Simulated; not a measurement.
# Nb6Ga2C4, PBE with spin-orbit coupling: a self-consistent calculation at fixed positions

Program: an electronic-structure code (development build), plane waves with its own PAW datasets. The cell is a known structure type with other elements put in, then strained and with its atoms displaced. It was generated, and needn't be a real material.

## Input

Lengths are in Å, energies in eV and positions fractional. Keys for the starting density, mixing and convergence are left out.

```yaml
crystal:
  lattice:
    - [1.53741, 2.70727, -0.023099]
    - [-1.556325, 2.71819, -0.005379]
    - [-0.109737, -0.10182, 19.340793]
  atoms:
    - { symbol: Nb, position: [0.329485, 0.323926, 0.137419] }
    - { symbol: Nb, position: [0.691043, 0.668931, 0.635022] }
    - { symbol: Nb, position: [0.348033, 0.347643, 0.369263] }
    - { symbol: Nb, position: [0.678341, 0.639916, 0.866537] }
    - { symbol: Nb, position: [0.974005, 0.039951, 0.498835] }
    - { symbol: Nb, position: [0.99087, 0.994126, 0.000465] }
    - { symbol: Ga, position: [0.985137, 0.017654, 0.74662] }
    - { symbol: Ga, position: [0.976314, 0.019012, 0.248661] }
    - { symbol: C, position: [0.628478, 0.676602, 0.069605] }
    - { symbol: C, position: [0.324757, 0.332399, 0.563606] }
    - { symbol: C, position: [0.636279, 0.659997, 0.427514] }
    - { symbol: C, position: [0.335854, 0.296594, 0.930362] }
kpoints:
  mp_grid: { grid: [7, 7, 1], shift: [0.0, 0.5, 0.0] }
magnetization:
  noncollinear: true
  spin_orbit: true
scf:
  occupations: { method: fermi_dirac }
hamiltonian:
  pseudopotentials: { kind: paw_fr }
  xc: pbe
basis:
  ecutwfc: 420
```

## Result

- Free energy: -35895.9105 eV per cell, -2991.3259 eV per atom (its zero depends on the PAW datasets)
- Energy extrapolated to zero smearing: -35895.8601 eV per cell
- Valence electrons: 120
- k-points at the start of the run: 25
- Spin: spinor wavefunctions, with every site's spin moment under 0.01 μB

Electrons near each atom are the smooth valence density's integral over a sphere (radii in Å: Nb 1.40, Ga 1.40, C 1.06). The spheres may overlap, only waves up to 11 Å⁻¹ are summed, and the values aren't ionic charges.

| Atom | Electrons |
|---|---|
| Nb 1 | 11.50 |
| Nb 2 | 11.45 |
| Nb 3 | 11.72 |
| Nb 4 | 11.55 |
| Nb 5 | 11.80 |
| Nb 6 | 11.69 |
| Ga 7 | 12.13 |
| Ga 8 | 12.13 |
| C 9 | 3.99 |
| C 10 | 4.01 |
| C 11 | 4.14 |
| C 12 | 4.04 |

Long-wave Fourier components of the smooth valence density, as its integral over the cell times exp(-iG·r), in electrons:

| h k l | d, Å | Re | Im |
|---|---|---|---|
| 0 0 1 | 19.339 | -0.50 | -0.31 |
| 0 0 2 | 9.669 | 3.58 | -0.21 |
| 0 0 3 | 6.446 | -0.36 | -0.53 |
| 0 0 4 | 4.835 | 1.28 | 3.39 |
| 0 0 5 | 3.868 | 0.28 | -0.16 |
| 0 0 6 | 3.223 | -3.05 | -3.01 |
| 0 0 7 | 2.763 | 1.18 | 0.54 |
| 1 1 0 | 2.713 | 13.4 | -0.03 |
| 0 1 0 | 2.696 | 12.2 | -3.87 |
| 1 1 -1 | 2.690 | -13.0 | 0.85 |
| 1 1 1 | 2.682 | 12.0 | -1.54 |
| 1 0 0 | 2.679 | 12.8 | 3.61 |
| 0 1 1 | 2.671 | -11.0 | 0.90 |
| 0 1 -1 | 2.668 | 12.2 | 1.45 |

This state isn't known to be the ground state.
